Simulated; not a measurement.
# MnCo2Si, PBE: a self-consistent calculation at fixed positions

Program: an electronic-structure code (development build), plane waves with its own PAW datasets. The cell is a crystal's, with a point defect. It was generated, and needn't be a real material.

## Input

Lengths are in Å, energies in eV and positions fractional. Keys for the starting density, mixing and convergence are left out.

```yaml
crystal:
  lattice:
    - [-0.034572, 2.842786, 2.903082]
    - [2.815764, -0.029153, 2.897663]
    - [2.747786, 2.76939, 0.038824]
  atoms:
    - { symbol: Mn, position: [0.493513, 0.507551, 0.501485] }
    - { symbol: Co, position: [0.252265, 0.24754, 0.247629] }
    - { symbol: Co, position: [0.76033, 0.741972, 0.74653] }
    - { symbol: Si, position: [0.97818, 0.005077, 0.010787] }
kpoints:
  mp_grid: { grid: [5, 5, 6], shift: [0.5, 0.0, 0.5] }
magnetization:
  spin_polarized: false
scf:
  occupations: { method: fermi_dirac }
  lower_state_search: "off"
hamiltonian:
  pseudopotentials: { kind: paw }
  xc: pbe
basis:
  ecutwfc: 420
```

## Result

- Free energy: -14787.2536 eV per cell, -3696.8134 eV per atom (its zero depends on the PAW datasets)
- Energy extrapolated to zero smearing: -14787.0654 eV per cell
- Valence electrons: 53
- k-points at the start of the run: 75
- Spin: not polarised

Electrons near each atom are the smooth valence density's integral over a sphere (radii in Å: Mn 1.40, Co 1.39, Si 1.40). The spheres may overlap, only waves up to 11 Å⁻¹ are summed, and the values aren't ionic charges.

| Atom | Electrons |
|---|---|
| Mn 1 | 14.88 |
| Co 2 | 17.05 |
| Co 3 | 17.06 |
| Si 4 | 3.74 |

Long-wave Fourier components of the smooth valence density, as its integral over the cell times exp(-iG·r), in electrons:

| h k l | d, Å | Re | Im |
|---|---|---|---|
| 1 0 0 | 3.315 | -8.99 | -0.28 |
| 0 1 0 | 3.307 | -10.1 | 0.46 |
| 1 1 1 | 3.260 | -9.73 | 0.23 |
| 0 0 1 | 3.201 | -9.66 | 0.01 |
| 1 1 0 | 2.881 | -13.6 | 0.21 |
| 1 0 1 | 2.819 | -13.5 | 0.91 |
| 0 1 1 | 2.797 | -13.5 | -1.93 |
| 2 1 1 | 2.031 | 26.9 | -0.34 |
| 1 -1 0 | 2.023 | 26.7 | -0.73 |
| 1 2 1 | 2.019 | 26.7 | 0.38 |
| 0 1 -1 | 1.999 | 26.5 | 0.00 |
| 1 0 -1 | 1.995 | 26.4 | -0.73 |
| 1 1 2 | 1.950 | 25.8 | 0.38 |
| 2 1 0 | 1.737 | -7.04 | -0.22 |

This state isn't known to be the ground state.
